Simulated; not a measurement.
# Al2K2F8, r2SCAN: a self-consistent calculation at fixed positions

Program: an electronic-structure code (development build), plane waves with its own PAW datasets. The cell matches entry 1000207 of the Crystallography Open Database, at 1.034 times its volume per atom.

## Input

Lengths are in Å, energies in eV and positions fractional. Keys for the starting density, mixing and convergence are left out.

```yaml
crystal:
  lattice:
    - [5.101743, 0.0, 0.0]
    - [0.0, 5.101743, 0.0]
    - [0.0, 0.0, 6.228598]
  atoms:
    - { symbol: Al, position: [0.0, 0.0, 0.0] }
    - { symbol: Al, position: [0.5, 0.5, 0.0] }
    - { symbol: K, position: [0.5, 0.0, 0.5] }
    - { symbol: K, position: [0.0, 0.5, 0.5] }
    - { symbol: F, position: [0.2826, 0.2174, 0.0] }
    - { symbol: F, position: [0.7826, 0.2826, 0.0] }
    - { symbol: F, position: [0.7174, 0.7826, 0.0] }
    - { symbol: F, position: [0.2174, 0.7174, 0.0] }
    - { symbol: F, position: [0.0, 0.0, 0.2828] }
    - { symbol: F, position: [0.5, 0.5, 0.7172] }
    - { symbol: F, position: [0.0, 0.0, 0.7172] }
    - { symbol: F, position: [0.5, 0.5, 0.2828] }
kpoints:
  mp_grid: { grid: [4, 4, 3], shift: [0.0, 0.0, 0.0] }
magnetization:
  spin_polarized: false
scf:
  occupations: { method: tetrahedron }
  lower_state_search: "off"
hamiltonian:
  pseudopotentials: { kind: paw }
  xc: r2scan
basis:
  ecutwfc: 500
```

## Result

- Free energy: -10664.3341 eV per cell, -888.6945 eV per atom (its zero depends on the PAW datasets)
- Valence electrons: 80
- k-points at the start of the run: 12
- Spin: not polarised

Electrons near each atom are the smooth valence density's integral over a sphere (radii in Å: Al 1.40, K 1.40, F 0.96). The spheres may overlap, only waves up to 11 Å⁻¹ are summed, and the values aren't ionic charges.

| Atom | Electrons |
|---|---|
| Al 1 | 4.79 |
| Al 2 | 4.79 |
| K 3 | 7.80 |
| K 4 | 7.80 |
| F 5 | 6.85 |
| F 6 | 6.85 |
| F 7 | 6.85 |
| F 8 | 6.85 |
| F 9 | 6.80 |
| F 10 | 6.80 |
| F 11 | 6.80 |
| F 12 | 6.80 |

Long-wave Fourier components of the smooth valence density, as its integral over the cell times exp(-iG·r), in electrons:

| h k l | d, Å | Re | Im |
|---|---|---|---|
| 0 0 1 | 6.229 | 9.85 | 0.00 |
| 1 1 0 | 3.607 | 12.9 | 0.00 |
| 1 -1 0 | 3.607 | 12.9 | 0.00 |
| 1 1 1 | 3.122 | 5.73 | 0.00 |
| 1 1 -1 | 3.122 | 5.73 | 0.00 |
| 1 -1 1 | 3.122 | 5.73 | 0.00 |
| 1 -1 -1 | 3.122 | 5.73 | 0.00 |
| 0 0 2 | 3.114 | 13.0 | 0.00 |
| 0 2 0 | 2.551 | 10.5 | 0.00 |
| 2 0 0 | 2.551 | 10.5 | 0.00 |
| 0 2 1 | 2.361 | -28.8 | 0.00 |
| 0 2 -1 | 2.361 | -28.8 | 0.00 |
| 2 0 1 | 2.361 | -28.8 | 0.00 |
| 2 0 -1 | 2.361 | -28.8 | 0.00 |

This state isn't known to be the ground state.
